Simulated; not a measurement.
# H2FeBr6Na, r2SCANh: a self-consistent calculation at fixed positions

Program: an electronic-structure code (development build), plane waves with its own PAW datasets. The cell is a known structure type with other elements put in, at an estimated volume. It was generated, and needn't be a real material.

## Input

Lengths are in Å, energies in eV and positions fractional. Keys for the starting density, mixing and convergence are left out.

```yaml
crystal:
  lattice:
    - [0.0, 4.90588, 4.90588]
    - [4.90588, 0.0, 4.90588]
    - [4.90588, 4.90588, 0.0]
  atoms:
    - { symbol: H, position: [0.75, 0.75, 0.75] }
    - { symbol: H, position: [0.25, 0.25, 0.25] }
    - { symbol: Fe, position: [0.0, 0.0, 0.0] }
    - { symbol: Br, position: [0.7696, 0.7696, 0.2304] }
    - { symbol: Br, position: [0.2304, 0.2304, 0.7696] }
    - { symbol: Br, position: [0.2304, 0.7696, 0.7696] }
    - { symbol: Br, position: [0.7696, 0.2304, 0.2304] }
    - { symbol: Br, position: [0.7696, 0.2304, 0.7696] }
    - { symbol: Br, position: [0.2304, 0.7696, 0.2304] }
    - { symbol: Na, position: [0.5, 0.5, 0.5] }
kpoints:
  mp_grid: { grid: [2, 2, 2], shift: [0, 0, 0] }
magnetization:
  spin_polarized: false
scf:
  occupations: { method: fermi_dirac }
hamiltonian:
  pseudopotentials: { kind: paw }
  xc: r2scanh
basis:
  ecutwfc: 500
```

## Result

The hybrid ran on the mesh above. Its free energy and density were then corrected to a 3×3×3 mesh, by adding the change that an r2SCAN run showed between the two meshes.

- Free energy: -22756.1679 eV per cell, -2275.6168 eV per atom (its zero depends on the PAW datasets)
- Valence electrons: 69
- k-points at the start of the run: 3
- Spin: not polarised

Electrons near each atom are the smooth valence density's integral over a sphere (radii in Å: H 0.66, Fe 1.40, Br 1.40, Na 1.40). The spheres may overlap, only waves up to 11 Å⁻¹ are summed, and the values aren't ionic charges.

| Atom | Electrons |
|---|---|
| H 1 | 0.34 |
| H 2 | 0.34 |
| Fe 3 | 16.55 |
| Br 4 | 6.14 |
| Br 5 | 6.14 |
| Br 6 | 6.14 |
| Br 7 | 6.14 |
| Br 8 | 6.14 |
| Br 9 | 6.14 |
| Na 10 | 8.49 |

Long-wave Fourier components of the smooth valence density, as its integral over the cell times exp(-iG·r), in electrons:

| h k l | d, Å | Re | Im |
|---|---|---|---|
| 0 0 1 | 5.665 | 10.3 | 0.00 |
| 0 1 0 | 5.665 | 10.3 | 0.00 |
| 1 0 0 | 5.665 | 10.3 | 0.00 |
| 1 1 1 | 5.665 | 10.3 | 0.00 |
| 0 1 1 | 4.906 | 30.3 | 0.00 |
| 1 0 1 | 4.906 | 30.3 | 0.00 |
| 1 1 0 | 4.906 | 30.3 | 0.00 |
| 0 1 -1 | 3.469 | 13.5 | 0.00 |
| 1 0 -1 | 3.469 | 13.5 | 0.00 |
| 1 1 2 | 3.469 | 13.5 | 0.00 |
| 1 -1 0 | 3.469 | 13.5 | 0.00 |
| 1 2 1 | 3.469 | 13.5 | 0.00 |
| 2 1 1 | 3.469 | 13.5 | 0.00 |
| 0 1 2 | 2.958 | 4.10 | 0.00 |

This state isn't known to be the ground state.
